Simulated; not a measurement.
# HgSbCu2, a composed functional: a self-consistent calculation at fixed positions

Program: an electronic-structure code (development build), plane waves with its own PAW datasets. The cell is a known structure type with other elements put in, then strained and with its atoms displaced. It was generated, and needn't be a real material.

## Input

Lengths are in Å, energies in eV and positions fractional. Keys for the starting density, mixing and convergence are left out.

```yaml
crystal:
  lattice:
    - [0.063556, 3.40399, 3.483774]
    - [3.322221, 0.062591, 3.484739]
    - [3.357202, 3.439936, 0.02761]
  atoms:
    - { symbol: Hg, position: [0.726432, 0.711164, 0.764046] }
    - { symbol: Sb, position: [0.95128, 0.059464, 0.022249] }
    - { symbol: Cu, position: [0.221341, 0.282891, 0.241486] }
    - { symbol: Cu, position: [0.408267, 0.554146, 0.554789] }
kpoints:
  mp_grid: { grid: [5, 5, 5], shift: [0.5, 0.0, 0.0] }
magnetization:
  spin_polarized: false
scf:
  occupations: { method: fermi_dirac }
  lower_state_search: "off"
hamiltonian:
  pseudopotentials: { kind: paw }
  xc:
    exchange: { pbe: { weight: 1.0, kappa: 0.64, mu: 0.1763 } }
    correlation: lyp
basis:
  ecutwfc: 420
```

## Result

- Free energy: -33371.0533 eV per cell, -8342.7633 eV per atom (its zero depends on the PAW datasets)
- Energy extrapolated to zero smearing: -33371.0189 eV per cell
- Valence electrons: 73
- k-points at the start of the run: 63
- Spin: not polarised

Electrons near each atom are the smooth valence density's integral over a sphere (radii in Å: Hg 1.40, Sb 1.40, Cu 1.40). The spheres may overlap, only waves up to 11 Å⁻¹ are summed, and the values aren't ionic charges.

| Atom | Electrons |
|---|---|
| Hg 1 | 18.75 |
| Sb 2 | 13.12 |
| Cu 3 | 18.30 |
| Cu 4 | 18.29 |

Long-wave Fourier components of the smooth valence density, as its integral over the cell times exp(-iG·r), in electrons:

| h k l | d, Å | Re | Im |
|---|---|---|---|
| 1 1 1 | 3.972 | -1.50 | 1.33 |
| 0 0 1 | 3.930 | -2.39 | 2.78 |
| 0 1 0 | 3.873 | -12.1 | 0.21 |
| 1 0 0 | 3.871 | -2.64 | -6.63 |
| 1 1 0 | 3.470 | -3.41 | -1.95 |
| 1 0 1 | 3.389 | -4.07 | 0.77 |
| 0 1 1 | 3.307 | -8.23 | -14.1 |
| 2 1 1 | 2.434 | 40.8 | 13.7 |
| 0 1 -1 | 2.416 | 42.1 | -1.66 |
| 1 2 1 | 2.404 | 38.9 | -6.64 |
| 1 1 2 | 2.402 | 41.0 | -4.92 |
| 1 0 -1 | 2.384 | 36.6 | 17.3 |
| 1 -1 0 | 2.333 | 34.5 | 18.3 |
| 2 2 1 | 2.094 | -11.1 | -8.61 |

This state isn't known to be the ground state.
